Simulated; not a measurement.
# AgHo, PBE: a self-consistent calculation at fixed positions

Program: an electronic-structure code (development build), plane waves with its own PAW datasets. The cell matches entry 1509377 of the Crystallography Open Database, at 0.971 times its volume per atom.

## Input

Lengths are in Å, energies in eV and positions fractional. Keys for the starting density, mixing and convergence are left out.

```yaml
crystal:
  lattice:
    - [3.564942, 0.0, 0.0]
    - [0.0, 3.564942, 0.0]
    - [0.0, 0.0, 3.564942]
  atoms:
    - { symbol: Ag, position: [0.0, 0.0, 0.0] }
    - { symbol: Ho, position: [0.5, 0.5, 0.5] }
kpoints:
  mp_grid: { grid: [5, 5, 5], shift: [0.0, 0.0, 0.0] }
magnetization:
  spin_polarized: false
scf:
  occupations: { method: fermi_dirac }
  lower_state_search: "off"
hamiltonian:
  pseudopotentials: { kind: paw }
  xc: pbe
basis:
  ecutwfc: 420
```

## Result

- Free energy: -18908.2199 eV per cell, -9454.1100 eV per atom (its zero depends on the PAW datasets)
- Energy extrapolated to zero smearing: -18907.8741 eV per cell
- Valence electrons: 40
- k-points at the start of the run: 10
- Spin: not polarised

Electrons near each atom are the smooth valence density's integral over a sphere (radii in Å: Ag 1.40, Ho 1.40). The spheres may overlap, only waves up to 11 Å⁻¹ are summed, and the values aren't ionic charges.

| Atom | Electrons |
|---|---|
| Ag 1 | 18.18 |
| Ho 2 | 18.98 |

Long-wave Fourier components of the smooth valence density, as its integral over the cell times exp(-iG·r), in electrons:

| h k l | d, Å | Re | Im |
|---|---|---|---|
| 0 0 1 | 3.565 | -0.95 | 0.00 |
| 0 1 0 | 3.565 | -0.95 | 0.00 |
| 1 0 0 | 3.565 | -0.95 | 0.00 |
| 0 1 1 | 2.521 | 22.8 | 0.00 |
| 0 1 -1 | 2.521 | 22.8 | 0.00 |
| 1 0 1 | 2.521 | 22.8 | 0.00 |
| 1 0 -1 | 2.521 | 22.8 | 0.00 |
| 1 1 0 | 2.521 | 22.8 | 0.00 |
| 1 -1 0 | 2.521 | 22.8 | 0.00 |
| 1 1 1 | 2.058 | -1.23 | 0.00 |
| 1 1 -1 | 2.058 | -1.23 | 0.00 |
| 1 -1 1 | 2.058 | -1.23 | 0.00 |
| 1 -1 -1 | 2.058 | -1.23 | 0.00 |
| 0 0 2 | 1.782 | 15.1 | 0.00 |

This state isn't known to be the ground state.
